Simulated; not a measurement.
# F6I2In4, r2SCAN: a self-consistent calculation at fixed positions

Program: an electronic-structure code (development build), plane waves with its own PAW datasets. The cell is a known structure type with other elements put in, then strained and with its atoms displaced. It was generated, and needn't be a real material.

## Input

Lengths are in Å, energies in eV and positions fractional. Keys for the starting density, mixing and convergence are left out.

```yaml
crystal:
  lattice:
    - [-0.014375, 4.397948, -0.056835]
    - [6.921426, -2.221177, -0.001558]
    - [0.041471, 0.121445, -9.487889]
  atoms:
    - { symbol: F, position: [0.209624, 0.413482, 0.459662] }
    - { symbol: F, position: [0.803252, 0.593407, 0.955832] }
    - { symbol: F, position: [0.195823, 0.397595, 0.047088] }
    - { symbol: F, position: [0.7923, 0.579136, 0.536904] }
    - { symbol: I, position: [0.00819, 0.03502, 0.741667] }
    - { symbol: I, position: [0.982941, 0.964607, 0.251782] }
    - { symbol: F, position: [0.308765, 0.592252, 0.75709] }
    - { symbol: F, position: [0.726096, 0.422415, 0.264099] }
    - { symbol: In, position: [0.379939, 0.723375, 0.562636] }
    - { symbol: In, position: [0.640378, 0.292578, 0.064692] }
    - { symbol: In, position: [0.369558, 0.725245, 0.937654] }
    - { symbol: In, position: [0.616978, 0.27802, 0.425413] }
kpoints:
  mp_grid: { grid: [4, 3, 2], shift: [0.5, 0.5, 0.5] }
magnetization:
  spin_polarized: false
scf:
  occupations: { method: fermi_dirac }
  lower_state_search: "off"
hamiltonian:
  pseudopotentials: { kind: paw }
  xc: r2scan
basis:
  ecutwfc: 500
```

## Result

- Free energy: -42364.0914 eV per cell, -3530.3410 eV per atom (its zero depends on the PAW datasets)
- Energy extrapolated to zero smearing: -42363.9761 eV per cell
- Valence electrons: 128
- k-points at the start of the run: 12
- Spin: not polarised

Electrons near each atom are the smooth valence density's integral over a sphere (radii in Å: F 0.96, I 1.40, In 1.40). The spheres may overlap, only waves up to 11 Å⁻¹ are summed, and the values aren't ionic charges.

| Atom | Electrons |
|---|---|
| F 1 | 6.68 |
| F 2 | 6.69 |
| F 3 | 6.69 |
| F 4 | 6.68 |
| I 5 | 15.01 |
| I 6 | 15.00 |
| F 7 | 6.79 |
| F 8 | 6.84 |
| In 9 | 11.20 |
| In 10 | 11.21 |
| In 11 | 11.32 |
| In 12 | 11.53 |

Long-wave Fourier components of the smooth valence density, as its integral over the cell times exp(-iG·r), in electrons:

| h k l | d, Å | Re | Im |
|---|---|---|---|
| 0 0 1 | 9.485 | -1.15 | -1.22 |
| 0 1 0 | 6.914 | -13.1 | 0.30 |
| 0 1 1 | 5.611 | -21.5 | 1.47 |
| 0 1 -1 | 5.564 | 20.2 | -0.57 |
| 0 0 2 | 4.743 | 9.37 | 1.38 |
| 1 -1 0 | 4.198 | 7.11 | 0.32 |
| 1 0 0 | 4.182 | 3.41 | 1.27 |
| 0 1 2 | 3.927 | -36.0 | -1.45 |
| 0 1 -2 | 3.895 | -35.2 | 2.46 |
| 1 -1 1 | 3.870 | -22.2 | 0.98 |
| 1 0 1 | 3.866 | 18.7 | -1.02 |
| 1 -1 -1 | 3.808 | 19.0 | -0.21 |
| 1 0 -1 | 3.789 | -16.4 | 0.75 |
| 0 2 0 | 3.457 | 5.19 | 1.87 |

This state isn't known to be the ground state.
